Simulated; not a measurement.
# DyRh2Si2, a composed functional: a self-consistent calculation at fixed positions

Program: an electronic-structure code (development build), plane waves with its own PAW datasets. The cell is a known structure type with other elements put in, then strained and with its atoms displaced. It was generated, and needn't be a real material.

## Input

Lengths are in Å, energies in eV and positions fractional. Keys for the starting density, mixing and convergence are left out.

```yaml
crystal:
  lattice:
    - [0.06573, 3.883828, 0.00576]
    - [4.044125, 0.06573, 0.117374]
    - [1.910366, 1.967685, -5.002177]
  atoms:
    - { symbol: Dy, position: [0.982978, 0.007281, 0.018794] }
    - { symbol: Rh, position: [0.758516, 0.247303, 0.499977] }
    - { symbol: Rh, position: [0.220829, 0.745647, 0.503772] }
    - { symbol: Si, position: [0.376547, 0.393126, 0.238213] }
    - { symbol: Si, position: [0.613801, 0.625385, 0.743435] }
kpoints:
  mp_grid: { grid: [5, 5, 4], shift: [0.0, 0.5, 0.5] }
magnetization:
  spin_polarized: false
scf:
  occupations: { method: fermi_dirac }
  lower_state_search: "off"
hamiltonian:
  pseudopotentials: { kind: paw }
  xc:
    exchange: { pbe: { weight: 1.0, kappa: 0.944, mu: 0.1534 } }
    correlation: lda
basis:
  ecutwfc: 420
```

## Result

- Free energy: -24689.7516 eV per cell, -4937.9503 eV per atom (its zero depends on the PAW datasets)
- Energy extrapolated to zero smearing: -24689.3578 eV per cell
- Valence electrons: 62
- k-points at the start of the run: 50
- Spin: not polarised

Electrons near each atom are the smooth valence density's integral over a sphere (radii in Å: Dy 1.40, Rh 1.40, Si 1.40). The spheres may overlap, only waves up to 11 Å⁻¹ are summed, and the values aren't ionic charges.

| Atom | Electrons |
|---|---|
| Dy 1 | 17.98 |
| Rh 2 | 16.73 |
| Rh 3 | 16.76 |
| Si 4 | 3.98 |
| Si 5 | 4.11 |

Long-wave Fourier components of the smooth valence density, as its integral over the cell times exp(-iG·r), in electrons:

| h k l | d, Å | Re | Im |
|---|---|---|---|
| 0 0 1 | 5.057 | -12.1 | -1.61 |
| 0 1 0 | 3.826 | 11.8 | -0.53 |
| 0 1 1 | 3.678 | 11.7 | -2.36 |
| 1 0 0 | 3.626 | 14.6 | 1.64 |
| 1 0 1 | 3.623 | 9.34 | -0.50 |
| 1 1 1 | 2.846 | -6.29 | -2.19 |
| 1 -1 0 | 2.753 | -6.35 | 1.11 |
| 0 1 -1 | 2.664 | 12.9 | 0.73 |
| 1 0 -1 | 2.547 | 9.31 | 2.28 |
| 1 0 2 | 2.544 | 13.6 | -1.23 |
| 0 0 2 | 2.529 | 27.6 | -3.18 |
| 1 1 0 | 2.525 | 29.1 | 2.25 |
| 0 1 2 | 2.518 | 11.8 | -3.02 |
| 1 -1 1 | 2.458 | 28.4 | 0.92 |

This state isn't known to be the ground state.
